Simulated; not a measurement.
# Mo4S8Ga, LDA: a self-consistent calculation at fixed positions

Program: an electronic-structure code (development build), plane waves with its own PAW datasets. The cell is a crystal's, with a point defect. It was generated, and needn't be a real material.

## Input

Lengths are in Å, energies in eV and positions fractional. Keys for the starting density, mixing and convergence are left out.

```yaml
crystal:
  lattice:
    - [0.003905, 4.73284, 5.013106]
    - [4.865442, 0.068467, 4.948544]
    - [4.868027, 4.670864, 0.065881]
  atoms:
    - { symbol: Mo, position: [0.421504, 0.35843, 0.42734] }
    - { symbol: Mo, position: [0.806624, 0.418537, 0.365443] }
    - { symbol: Mo, position: [0.428357, 0.360998, 0.807875] }
    - { symbol: Mo, position: [0.386455, 0.860273, 0.380091] }
    - { symbol: S, position: [0.653898, 0.643577, 0.602543] }
    - { symbol: S, position: [0.116757, 0.6328, 0.627023] }
    - { symbol: S, position: [0.639603, 0.605694, 0.09464] }
    - { symbol: S, position: [0.661721, 0.071978, 0.635879] }
    - { symbol: S, position: [0.160458, 0.160332, 0.097195] }
    - { symbol: S, position: [0.578531, 0.173844, 0.128225] }
    - { symbol: Ga, position: [0.152239, 0.109114, 0.620577] }
    - { symbol: S, position: [0.133654, 0.569653, 0.149097] }
    - { symbol: S, position: [0.000597, 0.043136, 0.980932] }
kpoints:
  mp_grid: { grid: [3, 3, 3], shift: [0.5, 0.0, 0.5] }
magnetization:
  spin_polarized: false
scf:
  occupations: { method: fermi_dirac, width: 0.0122 }
  lower_state_search: "off"
hamiltonian:
  pseudopotentials: { kind: paw }
  xc: lda
basis:
  ecutwfc: 420
```

## Result

- Free energy: -30038.5368 eV per cell, -2310.6567 eV per atom (its zero depends on the PAW datasets)
- Energy extrapolated to zero smearing: -30038.5342 eV per cell
- Valence electrons: 117
- k-points at the start of the run: 14
- Spin: not polarised

Electrons near each atom are the smooth valence density's integral over a sphere (radii in Å: Mo 1.40, S 1.32, Ga 1.40). The spheres may overlap, only waves up to 11 Å⁻¹ are summed, and the values aren't ionic charges.

| Atom | Electrons |
|---|---|
| Mo 1 | 13.24 |
| Mo 2 | 13.19 |
| Mo 3 | 13.16 |
| Mo 4 | 12.90 |
| S 5 | 5.51 |
| S 6 | 5.47 |
| S 7 | 5.66 |
| S 8 | 5.72 |
| S 9 | 5.55 |
| S 10 | 5.56 |
| Ga 11 | 12.62 |
| S 12 | 5.27 |
| S 13 | 5.54 |

Long-wave Fourier components of the smooth valence density, as the integral over the cell of the density times exp(-iG·r), in electrons:

| h k l | d, Å | Re | Im |
|---|---|---|---|
| 1 1 1 | 5.622 | -14.3 | 13.7 |
| 1 0 0 | 5.616 | -17.2 | -13.5 |
| 0 0 1 | 5.519 | -22.4 | -5.06 |
| 0 1 0 | 5.515 | -9.16 | -21.1 |
| 1 1 0 | 4.947 | 5.37 | -7.80 |
| 0 1 1 | 4.865 | 8.51 | 6.73 |
| 1 0 1 | 4.666 | 14.9 | 6.42 |
| 1 2 1 | 3.469 | 10.5 | 3.52 |
| 1 0 -1 | 3.468 | -0.41 | 1.66 |
| 2 1 1 | 3.441 | 14.4 | -1.99 |
| 1 1 2 | 3.370 | 0.88 | 2.38 |
| 1 -1 0 | 3.365 | 11.0 | -13.0 |
| 0 1 -1 | 3.349 | -4.45 | -4.66 |
| 2 2 1 | 2.986 | 16.5 | 0.65 |

This state isn't known to be the ground state.
